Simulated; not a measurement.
# SnGa4O8, a composed functional: a self-consistent calculation at fixed positions

Program: an electronic-structure code (development build), plane waves with its own PAW datasets. The cell is a known structure type with other elements put in, at an estimated volume. It was generated, and needn't be a real material.

## Input

Lengths are in Å, energies in eV and positions fractional. Keys for the starting density, mixing and convergence are left out.

```yaml
crystal:
  lattice:
    - [0.0, 3.103195, 0.0]
    - [6.283324, -1.551597, 0.0]
    - [-0.698895, 1.551597, -7.957645]
  atoms:
    - { symbol: Sn, position: [0.0, 0.0, 0.0] }
    - { symbol: Ga, position: [0.7576, 0.1556, 0.6404] }
    - { symbol: Ga, position: [0.2424, 0.8444, 0.3596] }
    - { symbol: Ga, position: [0.4621, 0.6433, 0.7191] }
    - { symbol: Ga, position: [0.5379, 0.3567, 0.2809] }
    - { symbol: O, position: [0.1627, 0.1071, 0.7817] }
    - { symbol: O, position: [0.8373, 0.8929, 0.2183] }
    - { symbol: O, position: [0.6446, 0.8274, 0.5382] }
    - { symbol: O, position: [0.3554, 0.1726, 0.4618] }
    - { symbol: O, position: [0.4403, 0.8068, 0.9262] }
    - { symbol: O, position: [0.5597, 0.1932, 0.0738] }
    - { symbol: O, position: [0.8912, 0.476, 0.6936] }
    - { symbol: O, position: [0.1088, 0.524, 0.3064] }
kpoints:
  mp_grid: { grid: [6, 3, 3], shift: [0.5, 0.0, 0.5] }
magnetization:
  spin_polarized: false
scf:
  occupations: { method: fermi_dirac }
  lower_state_search: "off"
hamiltonian:
  pseudopotentials: { kind: paw }
  xc:
    exchange: { pbe: { weight: 1.0, kappa: 0.628, mu: 0.1223 } }
    correlation: pbesol
basis:
  ecutwfc: 420
```

## Result

- Free energy: -25400.2234 eV per cell, -1953.8633 eV per atom (its zero depends on the PAW datasets)
- Energy extrapolated to zero smearing: -25400.2234 eV per cell
- Valence electrons: 114
- k-points at the start of the run: 27
- Spin: not polarised

Electrons near each atom are the smooth valence density's integral over a sphere (radii in Å: Sn 1.40, Ga 1.40, O 0.95). The spheres may overlap, only waves up to 11 Å⁻¹ are summed, and the values aren't ionic charges.

| Atom | Electrons |
|---|---|
| Sn 1 | 13.23 |
| Ga 2 | 12.52 |
| Ga 3 | 12.52 |
| Ga 4 | 12.98 |
| Ga 5 | 12.98 |
| O 6 | 5.78 |
| O 7 | 5.78 |
| O 8 | 5.68 |
| O 9 | 5.68 |
| O 10 | 5.79 |
| O 11 | 5.79 |
| O 12 | 5.71 |
| O 13 | 5.71 |

Long-wave Fourier components of the smooth valence density, as its integral over the cell times exp(-iG·r), in electrons:

| h k l | d, Å | Re | Im |
|---|---|---|---|
| 0 0 1 | 7.958 | -9.99 | 0.00 |
| 0 1 0 | 6.259 | 17.3 | 0.00 |
| 0 1 -1 | 5.143 | 11.2 | 0.00 |
| 0 1 1 | 4.723 | 8.05 | 0.00 |
| 0 0 2 | 3.979 | -14.8 | 0.00 |
| 0 1 -2 | 3.499 | 36.1 | 0.00 |
| 0 1 2 | 3.232 | 11.9 | 0.00 |
| 0 2 0 | 3.130 | -3.91 | 0.00 |
| 0 2 -1 | 3.003 | -22.3 | 0.00 |
| 1 0 0 | 2.971 | -10.7 | 0.00 |
| 1 -1 1 | 2.971 | -10.7 | 0.00 |
| 1 0 1 | 2.948 | -0.53 | 0.00 |
| 1 -1 0 | 2.948 | -0.53 | 0.00 |
| 0 2 1 | 2.829 | 39.6 | 0.00 |

This state isn't known to be the ground state.
